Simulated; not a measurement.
# PdO2Ag2, PBE: a self-consistent calculation at fixed positions

Program: an electronic-structure code (development build), plane waves with its own PAW datasets. The cell is strained, with displaced atoms. It was generated, and needn't be a real material.

## Input

Lengths are in Å, energies in eV and positions fractional. Keys for the starting density, mixing and convergence are left out.

```yaml
crystal:
  lattice:
    - [0.019175, 3.049336, 0.015727]
    - [4.625944, 0.029038, 0.002943]
    - [2.319362, 1.513312, -5.069591]
  atoms:
    - { symbol: Pd, position: [0.914799, 0.043425, 0.017072] }
    - { symbol: O, position: [0.376488, 0.852609, 0.278234] }
    - { symbol: O, position: [0.641417, 0.172847, 0.786965] }
    - { symbol: Ag, position: [0.365326, 0.416952, 0.257036] }
    - { symbol: Ag, position: [0.518975, 0.702261, 0.638755] }
kpoints:
  mp_grid: { grid: [6, 4, 4], shift: [0.5, 0.5, 0.5] }
magnetization:
  spin_polarized: false
scf:
  occupations: { method: fermi_dirac }
  lower_state_search: "off"
hamiltonian:
  pseudopotentials: { kind: paw }
  xc: pbe
basis:
  ecutwfc: 420
```

## Result

- Free energy: -23282.3973 eV per cell, -4656.4795 eV per atom (its zero depends on the PAW datasets)
- Energy extrapolated to zero smearing: -23282.3836 eV per cell
- Valence electrons: 68
- k-points at the start of the run: 48
- Spin: not polarised

Electrons near each atom are the smooth valence density's integral over a sphere (radii in Å: Pd 1.40, O 0.95, Ag 1.40). The spheres may overlap, only waves up to 11 Å⁻¹ are summed, and the values aren't ionic charges.

| Atom | Electrons |
|---|---|
| Pd 1 | 18.40 |
| O 2 | 5.73 |
| O 3 | 5.81 |
| Ag 4 | 18.03 |
| Ag 5 | 18.02 |

Long-wave Fourier components of the smooth valence density, as its integral over the cell times exp(-iG·r), in electrons:

| h k l | d, Å | Re | Im |
|---|---|---|---|
| 0 0 1 | 5.079 | 4.22 | -5.45 |
| 0 1 0 | 4.212 | 1.38 | 2.69 |
| 0 1 1 | 4.208 | 6.32 | -6.98 |
| 1 0 0 | 2.929 | -16.6 | -1.65 |
| 1 0 1 | 2.912 | 1.88 | 4.58 |
| 0 1 -1 | 2.734 | 20.8 | -17.1 |
| 0 1 2 | 2.731 | 28.1 | 3.36 |
| 1 1 1 | 2.561 | 20.7 | 9.91 |
| 0 0 2 | 2.539 | -10.2 | -9.02 |
| 1 -1 0 | 2.531 | 14.0 | 20.6 |
| 0 2 1 | 2.313 | 31.1 | -15.8 |
| 1 1 0 | 2.295 | 14.3 | 2.00 |
| 1 1 2 | 2.278 | -5.78 | -8.00 |
| 1 0 -1 | 2.277 | 27.0 | 6.62 |

This state isn't known to be the ground state.
